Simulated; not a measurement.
# Ge2Tb2Ti2, RPBE: a self-consistent calculation at fixed positions

Program: an electronic-structure code (development build), plane waves with its own PAW datasets. The cell matches entry 1522161 of the Crystallography Open Database, at 0.998 times its volume per atom.

## Input

Lengths are in Å, energies in eV and positions fractional. Keys for the starting density, mixing and convergence are left out.

```yaml
crystal:
  lattice:
    - [4.056386, 0.0, 0.0]
    - [0.0, 4.056386, 0.0]
    - [0.0, 0.0, 7.668058]
  atoms:
    - { symbol: Ge, position: [0.25, 0.25, 0.2427] }
    - { symbol: Ge, position: [0.75, 0.75, 0.7573] }
    - { symbol: Tb, position: [0.25, 0.25, 0.6526] }
    - { symbol: Tb, position: [0.75, 0.75, 0.3474] }
    - { symbol: Ti, position: [0.75, 0.25, 0.0] }
    - { symbol: Ti, position: [0.25, 0.75, 0.0] }
kpoints:
  mp_grid: { grid: [5, 5, 3], shift: [0.0, 0.0, 0.0] }
magnetization:
  spin_polarized: false
scf:
  occupations: { method: gaussian, width: 0.1108 }
  lower_state_search: "off"
hamiltonian:
  pseudopotentials: { kind: paw }
  xc: rpbe
basis:
  ecutwfc: 420
```

## Result

- Free energy: -33511.8822 eV per cell, -5585.3137 eV per atom (its zero depends on the PAW datasets)
- Energy extrapolated to zero smearing: -33511.6733 eV per cell
- Valence electrons: 90
- k-points at the start of the run: 12
- Spin: not polarised

Electrons near each atom are the smooth valence density's integral over a sphere (radii in Å: Ge 1.40, Tb 1.40, Ti 1.40). The spheres may overlap, only waves up to 11 Å⁻¹ are summed, and the values aren't ionic charges.

| Atom | Electrons |
|---|---|
| Ge 1 | 13.15 |
| Ge 2 | 13.15 |
| Tb 3 | 16.90 |
| Tb 4 | 16.90 |
| Ti 5 | 10.83 |
| Ti 6 | 10.83 |

Long-wave Fourier components of the smooth valence density, as its integral over the cell times exp(-iG·r), in electrons:

| h k l | d, Å | Re | Im |
|---|---|---|---|
| 0 0 1 | 7.668 | 3.31 | 0.00 |
| 0 0 2 | 3.834 | -14.1 | 0.00 |
| 0 1 1 | 3.586 | 0.23 | 0.00 |
| 0 1 -1 | 3.586 | -0.23 | 0.00 |
| 1 0 1 | 3.586 | 0.23 | 0.00 |
| 1 0 -1 | 3.586 | -0.23 | 0.00 |
| 1 1 0 | 2.868 | -27.5 | 0.00 |
| 1 -1 0 | 2.868 | 27.5 | 0.00 |
| 0 1 2 | 2.786 | -22.2 | 0.00 |
| 0 1 -2 | 2.786 | 22.2 | 0.00 |
| 1 0 2 | 2.786 | -22.2 | 0.00 |
| 1 0 -2 | 2.786 | 22.2 | 0.00 |
| 1 1 1 | 2.687 | 24.6 | 0.00 |
| 1 1 -1 | 2.687 | 24.6 | 0.00 |

A later search on this cell and these settings reached a state 7.8 meV per atom lower, so the state above isn't the ground state.
